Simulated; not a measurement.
# Se2Cu3Br2S6, PBE: a self-consistent calculation at fixed positions

Program: an electronic-structure code (development build), plane waves with its own PAW datasets. The cell is a known structure type with other elements put in, at an estimated volume. It was generated, and needn't be a real material.

## Input

Lengths are in Å, energies in eV and positions fractional. Keys for the starting density, mixing and convergence are left out.

```yaml
crystal:
  lattice:
    - [5.094503, 3.545103, 0.0]
    - [5.094503, -3.545103, 0.0]
    - [2.991245, 0.0, -8.113349]
  atoms:
    - { symbol: Se, position: [0.84244, 0.84244, 0.73715] }
    - { symbol: Se, position: [0.15756, 0.15756, 0.26285] }
    - { symbol: Cu, position: [0.0, 0.0, 0.0] }
    - { symbol: Cu, position: [0.43034, 0.43034, 0.82039] }
    - { symbol: Cu, position: [0.56966, 0.56966, 0.17961] }
    - { symbol: Br, position: [0.28908, 0.28908, 0.62983] }
    - { symbol: Br, position: [0.71092, 0.71092, 0.37017] }
    - { symbol: S, position: [0.72895, 0.11095, 0.8494] }
    - { symbol: S, position: [0.88905, 0.27105, 0.1506] }
    - { symbol: S, position: [0.27105, 0.88905, 0.1506] }
    - { symbol: S, position: [0.11095, 0.72895, 0.8494] }
    - { symbol: S, position: [0.3508, 0.3508, 0.1343] }
    - { symbol: S, position: [0.6492, 0.6492, 0.8657] }
kpoints:
  mp_grid: { grid: [3, 3, 3], shift: [0.0, 0.0, 0.0] }
magnetization:
  spin_polarized: false
scf:
  occupations: { method: fermi_dirac }
  lower_state_search: "off"
hamiltonian:
  pseudopotentials: { kind: paw }
  xc: pbe
basis:
  ecutwfc: 420
```

## Result

- Free energy: -41786.0380 eV per cell, -3214.3106 eV per atom (its zero depends on the PAW datasets)
- Energy extrapolated to zero smearing: -41785.9709 eV per cell
- Valence electrons: 139
- k-points at the start of the run: 10
- Spin: not polarised

Electrons near each atom are the smooth valence density's integral over a sphere (radii in Å: Se 1.40, Cu 1.40, Br 1.40, S 1.32). The spheres may overlap, only waves up to 11 Å⁻¹ are summed, and the values aren't ionic charges.

| Atom | Electrons |
|---|---|
| Se 1 | 16.25 |
| Se 2 | 16.25 |
| Cu 3 | 18.92 |
| Cu 4 | 18.69 |
| Cu 5 | 18.69 |
| Br 6 | 6.00 |
| Br 7 | 6.00 |
| S 8 | 5.78 |
| S 9 | 5.78 |
| S 10 | 5.78 |
| S 11 | 5.78 |
| S 12 | 5.83 |
| S 13 | 5.83 |

Long-wave Fourier components of the smooth valence density, as its integral over the cell times exp(-iG·r), in electrons:

| h k l | d, Å | Re | Im |
|---|---|---|---|
| 0 0 1 | 8.113 | 42.2 | 0.00 |
| 0 1 0 | 5.695 | -1.09 | 0.00 |
| 1 0 0 | 5.695 | -1.09 | 0.00 |
| 0 1 1 | 5.191 | -5.89 | 0.00 |
| 1 0 1 | 5.191 | -5.89 | 0.00 |
| 1 1 1 | 4.931 | -20.3 | 0.00 |
| 1 1 0 | 4.780 | 25.5 | 0.00 |
| 0 1 -1 | 4.266 | 13.3 | 0.00 |
| 1 0 -1 | 4.266 | 13.3 | 0.00 |
| 0 0 2 | 4.057 | -35.2 | 0.00 |
| 1 1 2 | 3.811 | -5.33 | 0.00 |
| 0 1 2 | 3.682 | 17.9 | 0.00 |
| 1 0 2 | 3.682 | 17.9 | 0.00 |
| 1 1 -1 | 3.608 | 82.1 | 0.00 |

This state isn't known to be the ground state.
